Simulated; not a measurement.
# CePb3, PBE with spin-orbit coupling: a self-consistent calculation at fixed positions

Program: an electronic-structure code (development build), plane waves with its own PAW datasets. The cell is a known structure type with other elements put in, at an estimated volume. It was generated, and needn't be a real material.

## Input

Lengths are in Å, energies in eV and positions fractional. Keys for the starting density, mixing and convergence are left out.

```yaml
crystal:
  lattice:
    - [4.914722, 0.0, 0.0]
    - [0.0, 4.914722, 0.0]
    - [0.0, 0.0, 4.914722]
  atoms:
    - { symbol: Ce, position: [0.0, 0.0, 0.0], spin: 1, spin_axis: [0.0, 0.0, 1.0] }
    - { symbol: Pb, position: [0.0, 0.5, 0.5] }
    - { symbol: Pb, position: [0.5, 0.0, 0.5] }
    - { symbol: Pb, position: [0.5, 0.5, 0.0] }
kpoints:
  mp_grid: { grid: [4, 4, 4], shift: [0.5, 0.5, 0.5] }
magnetization:
  noncollinear: true
  spin_orbit: true
scf:
  occupations: { method: gaussian, width: 0.0251 }
hamiltonian:
  pseudopotentials: { kind: paw_fr }
  xc: pbe
basis:
  ecutwfc: 420
```

## Result

- Free energy: -42418.3708 eV per cell, -10604.5927 eV per atom (its zero depends on the PAW datasets)
- Energy extrapolated to zero smearing: -42418.3698 eV per cell
- Valence electrons: 54
- k-points at the start of the run: 6
- Spin: spinor wavefunctions
- Total spin moment of the cell: about (0.0, 0.0, 0.9) μB

Electrons near each atom are the smooth valence density's integral over a sphere (radii in Å: Ce 1.40, Pb 1.40). The spheres may overlap, only waves up to 11 Å⁻¹ are summed, and the values aren't ionic charges. The spin moments are the program's own, under a smooth weight round each atom that overlaps its neighbours', so an atom can show some of a neighbour's spin and they needn't add up to the total.

| Atom | Electrons | Spin moment (x, y, z), μB |
|---|---|---|
| Ce 1 | 9.29 | 0.00, 0.00, 0.69 |
| Pb 2 | 12.09 | 0.00, 0.00, 0.01 |
| Pb 3 | 12.09 | 0.00, 0.00, 0.01 |
| Pb 4 | 12.09 | 0.00, 0.00, 0.01 |

Long-wave Fourier components of the smooth valence density, as its integral over the cell times exp(-iG·r), in electrons:

| h k l | d, Å | Re | Im |
|---|---|---|---|
| 0 0 1 | 4.915 | -2.74 | 0.00 |
| 0 1 0 | 4.915 | -2.74 | 0.00 |
| 1 0 0 | 4.915 | -2.74 | 0.00 |
| 0 1 1 | 3.475 | -3.01 | 0.00 |
| 0 1 -1 | 3.475 | -3.01 | 0.00 |
| 1 0 1 | 3.475 | -3.01 | 0.00 |
| 1 0 -1 | 3.475 | -3.01 | 0.00 |
| 1 1 0 | 3.475 | -3.01 | 0.00 |
| 1 -1 0 | 3.475 | -3.01 | 0.00 |
| 1 1 1 | 2.837 | 25.2 | 0.00 |
| 1 1 -1 | 2.837 | 25.2 | 0.00 |
| 1 -1 1 | 2.837 | 25.2 | 0.00 |
| 1 -1 -1 | 2.837 | 25.2 | 0.00 |
| 0 0 2 | 2.457 | 20.6 | 0.00 |

This state isn't known to be the ground state. An open f shell has many self-consistent states, and a run often ends in a higher one.
